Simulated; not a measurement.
# Co2, r2SCAN +U with spin-orbit coupling: a self-consistent calculation at fixed positions

Program: an electronic-structure code (development build), plane waves with its own PAW datasets. The cell is a known structure type with other elements put in, then strained and with its atoms displaced. It was generated, and needn't be a real material.

## Input

Lengths are in Å, energies in eV and positions fractional. Keys for the starting density, mixing and convergence are left out.

```yaml
crystal:
  lattice:
    - [2.502529, 0.026078, 0.060013]
    - [-1.22868, 2.091297, -0.006535]
    - [0.09596, 0.043336, 3.826399]
  atoms:
    - { symbol: Co, position: [0.360048, 0.684615, 0.249932], spin: 3, spin_axis: [0.02507, 0.01132, 0.99962] }
    - { symbol: Co, position: [0.607937, 0.311238, 0.756084], spin: 3, spin_axis: [0.02507, 0.01132, 0.99962] }
kpoints:
  mp_grid: { grid: [8, 8, 5], shift: [0.0, 0.5, 0.5] }
magnetization:
  noncollinear: true
  spin_orbit: true
scf:
  occupations: { method: fermi_dirac, width: 0.0407 }
hamiltonian:
  pseudopotentials: { kind: paw_fr }
  xc: r2scan
  hubbard:
    projectors: all-electron-ortho-atomic
    sites: [{ species: Co, l: d, u: 5.22, j: 0.43 }]
basis:
  ecutwfc: 500
```

## Result

- Free energy: -10255.8445 eV per cell, -5127.9222 eV per atom (its zero depends on the PAW datasets)
- Energy extrapolated to zero smearing: -10255.8423 eV per cell
- Valence electrons: 34
- k-points at the start of the run: 320 (the crystal's symmetry wasn't imposed)
- Spin: spinor wavefunctions
- Total spin moment of the cell: about (0.1, 0.0, 3.9) μB

Electrons near each atom are the smooth valence density's integral over a sphere (radii in Å: Co 1.39). The spheres may overlap, only waves up to 11 Å⁻¹ are summed, and the values aren't ionic charges. The spin moments are the program's own, under a smooth weight round each atom that overlaps its neighbours', so an atom can show some of a neighbour's spin and they needn't add up to the total.

| Atom | Electrons | Spin moment (x, y, z), μB |
|---|---|---|
| Co 1 | 17.28 | 0.05, 0.02, 1.93 |
| Co 2 | 17.28 | 0.05, 0.02, 1.93 |

Eigenvalues of the Hubbard occupation matrices (spin and orbital together):

- Co 1 3d: 0.08 0.08 0.91 0.92 0.92 0.97 0.97 0.97 0.98 0.99
- Co 2 3d: 0.08 0.08 0.91 0.92 0.92 0.97 0.97 0.97 0.98 0.99

Long-wave Fourier components of the smooth valence density, as its integral over the cell times exp(-iG·r), in electrons:

| h k l | d, Å | Re | Im |
|---|---|---|---|
| 0 0 1 | 3.822 | 0.55 | -0.01 |
| 1 0 0 | 2.168 | -14.6 | -1.47 |
| 1 -1 0 | 2.130 | -7.50 | -0.66 |
| 0 1 0 | 2.104 | -7.74 | -0.10 |
| 1 0 1 | 1.931 | -13.3 | -1.09 |
| 0 0 2 | 1.911 | -18.4 | 0.70 |
| 1 -1 1 | 1.885 | 16.7 | 1.15 |
| 0 1 1 | 1.860 | 16.4 | -0.10 |
| 1 0 -1 | 1.844 | 12.2 | 1.46 |
| 1 -1 -1 | 1.837 | -16.5 | -1.77 |
| 0 1 -1 | 1.826 | -16.4 | -0.53 |
| 1 0 2 | 1.473 | 9.47 | 0.60 |
| 1 -1 2 | 1.445 | 5.51 | 0.27 |
| 0 1 2 | 1.430 | 5.72 | -0.14 |

A later search on this cell and these settings reached a state 2.2 meV per atom lower, so the state above isn't the ground state.
